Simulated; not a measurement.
# Ba2Ti2O6, PBE +U: a self-consistent calculation at fixed positions

Program: an electronic-structure code (development build), plane waves with its own PAW datasets. The cell matches entry 1513252 of the Crystallography Open Database, at 0.970 times its volume per atom.

## Input

Lengths are in Å, energies in eV and positions fractional. Keys for the starting density, mixing and convergence are left out.

```yaml
crystal:
  lattice:
    - [3.95049147, 0.0, 0.0]
    - [0.0, 7.90098293, 0.0]
    - [0.0, 0.0, 4.00068315]
  atoms:
    - { symbol: Ba, position: [0.0, 0.0, 0.0] }
    - { symbol: Ba, position: [0.0, 0.5, 0.0] }
    - { symbol: Ti, position: [0.5, 0.25, 0.476] }
    - { symbol: Ti, position: [0.5, 0.75, 0.476] }
    - { symbol: O, position: [0.5, 0.25, 0.043] }
    - { symbol: O, position: [0.5, 0.75, 0.043] }
    - { symbol: O, position: [0.0, 0.25, 0.533] }
    - { symbol: O, position: [0.0, 0.75, 0.533] }
    - { symbol: O, position: [0.5, 0.0, 0.533] }
    - { symbol: O, position: [0.5, 0.5, 0.533] }
kpoints:
  mp_grid: { grid: [5, 3, 5], shift: [0.5, 0.0, 0.5] }
magnetization:
  spin_polarized: true
scf:
  occupations: { method: fermi_dirac, width: 0.1157 }
hamiltonian:
  pseudopotentials: { kind: paw }
  xc: pbe
  hubbard:
    projectors: all-electron-ortho-atomic
    sites: [{ species: Ti, l: d, u_eff: 2.49 }]
basis:
  ecutwfc: 420
```

## Result

- Free energy: -20314.4044 eV per cell, -2031.4404 eV per atom (its zero depends on the PAW datasets)
- Energy extrapolated to zero smearing: -20314.4044 eV per cell
- Valence electrons: 80
- k-points at the start of the run: 18
- Spin: collinear, with every site's spin moment under 0.01 μB

Electrons near each atom are the smooth valence density's integral over a sphere (radii in Å: Ba 1.40, Ti 1.40, O 0.95). The spheres may overlap, only waves up to 11 Å⁻¹ are summed, and the values aren't ionic charges.

| Atom | Electrons |
|---|---|
| Ba 1 | 7.47 |
| Ba 2 | 7.47 |
| Ti 3 | 12.13 |
| Ti 4 | 12.13 |
| O 5 | 5.79 |
| O 6 | 5.79 |
| O 7 | 5.74 |
| O 8 | 5.74 |
| O 9 | 5.74 |
| O 10 | 5.74 |

Long-wave Fourier components of the smooth valence density, as its integral over the cell times exp(-iG·r), in electrons:

| h k l | d, Å | Re | Im |
|---|---|---|---|
| 0 0 1 | 4.001 | -16.8 | -1.13 |
| 1 0 0 | 3.950 | -16.9 | 0.00 |
| 0 2 0 | 3.950 | -16.9 | 0.00 |
| 1 0 1 | 2.811 | 11.1 | 4.43 |
| 1 0 -1 | 2.811 | 11.1 | -4.43 |
| 0 2 1 | 2.811 | 11.1 | 4.43 |
| 0 2 -1 | 2.811 | 11.1 | -4.43 |
| 1 2 0 | 2.793 | 10.8 | 0.00 |
| 1 -2 0 | 2.793 | 10.8 | 0.00 |
| 1 2 1 | 2.290 | 13.5 | -6.67 |
| 1 2 -1 | 2.290 | 13.5 | 6.67 |
| 1 -2 1 | 2.290 | 13.5 | -6.67 |
| 1 -2 -1 | 2.290 | 13.5 | 6.67 |
| 0 0 2 | 2.000 | 27.3 | -5.34 |

This state isn't known to be the ground state.
